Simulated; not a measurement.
# Ag8Se4, PBE: a self-consistent calculation at fixed positions

Program: an electronic-structure code (development build), plane waves with its own PAW datasets. The cell is disordered. It was generated, and needn't be a real material.

## Input

Lengths are in Å, energies in eV and positions fractional. Keys for the starting density, mixing and convergence are left out.

```yaml
crystal:
  lattice:
    - [6.109458, -0.857109, -0.156965]
    - [0.477965, 6.562684, -1.034883]
    - [-0.322989, 0.238265, 6.40041]
  atoms:
    - { symbol: Ag, position: [0.466068, 0.615569, 0.273534] }
    - { symbol: Ag, position: [0.146598, 0.275902, 0.143585] }
    - { symbol: Ag, position: [0.097862, 0.838165, 0.387657] }
    - { symbol: Ag, position: [0.047114, 0.663568, 0.848438] }
    - { symbol: Ag, position: [0.802805, 0.958251, 0.059367] }
    - { symbol: Ag, position: [0.713316, 0.887003, 0.603233] }
    - { symbol: Ag, position: [0.99903, 0.252476, 0.647581] }
    - { symbol: Ag, position: [0.539395, 0.33829, 0.603085] }
    - { symbol: Se, position: [0.318593, 0.008947, 0.766935] }
    - { symbol: Se, position: [0.462882, 0.0323, 0.284577] }
    - { symbol: Se, position: [0.563932, 0.282102, 0.019877] }
    - { symbol: Se, position: [0.486146, 0.679778, 0.862759] }
kpoints:
  mp_grid: { grid: [3, 3, 3], shift: [0.0, 0.5, 0.5] }
magnetization:
  spin_polarized: false
scf:
  occupations: { method: fermi_dirac }
  lower_state_search: "off"
hamiltonian:
  pseudopotentials: { kind: paw }
  xc: pbe
basis:
  ecutwfc: 420
```

## Result

- Free energy: -82596.5748 eV per cell, -6883.0479 eV per atom (its zero depends on the PAW datasets)
- Energy extrapolated to zero smearing: -82596.4966 eV per cell
- Valence electrons: 216
- k-points at the start of the run: 14
- Spin: not polarised

Electrons near each atom are the smooth valence density's integral over a sphere (radii in Å: Ag 1.40, Se 1.40). The spheres may overlap, only waves up to 11 Å⁻¹ are summed, and the values aren't ionic charges.

| Atom | Electrons |
|---|---|
| Ag 1 | 18.01 |
| Ag 2 | 17.91 |
| Ag 3 | 17.96 |
| Ag 4 | 17.93 |
| Ag 5 | 18.06 |
| Ag 6 | 18.02 |
| Ag 7 | 17.91 |
| Ag 8 | 18.00 |
| Se 9 | 14.99 |
| Se 10 | 15.03 |
| Se 11 | 14.98 |
| Se 12 | 14.98 |

Long-wave Fourier components of the smooth valence density, as the integral over the cell of the density times exp(-iG·r), in electrons:

| h k l | d, Å | Re | Im |
|---|---|---|---|
| 0 1 0 | 6.594 | 24.5 | 2.85 |
| 0 0 1 | 6.340 | 5.48 | 10.0 |
| 1 0 0 | 6.135 | -21.3 | -6.98 |
| 0 1 -1 | 4.893 | -6.52 | 3.07 |
| 1 -1 0 | 4.663 | 13.1 | 7.11 |
| 1 0 -1 | 4.619 | 9.94 | -10.4 |
| 1 1 0 | 4.338 | 4.63 | 13.5 |
| 0 1 1 | 4.304 | -7.85 | -7.62 |
| 1 0 1 | 4.225 | -11.6 | 8.59 |
| 1 1 -1 | 3.853 | -12.3 | 15.3 |
| 1 -1 1 | 3.798 | 8.30 | -2.14 |
| 1 -1 -1 | 3.716 | -7.09 | 19.8 |
| 1 1 1 | 3.358 | -1.45 | 4.65 |
| 0 2 0 | 3.297 | -25.0 | 13.3 |

This state isn't known to be the ground state.
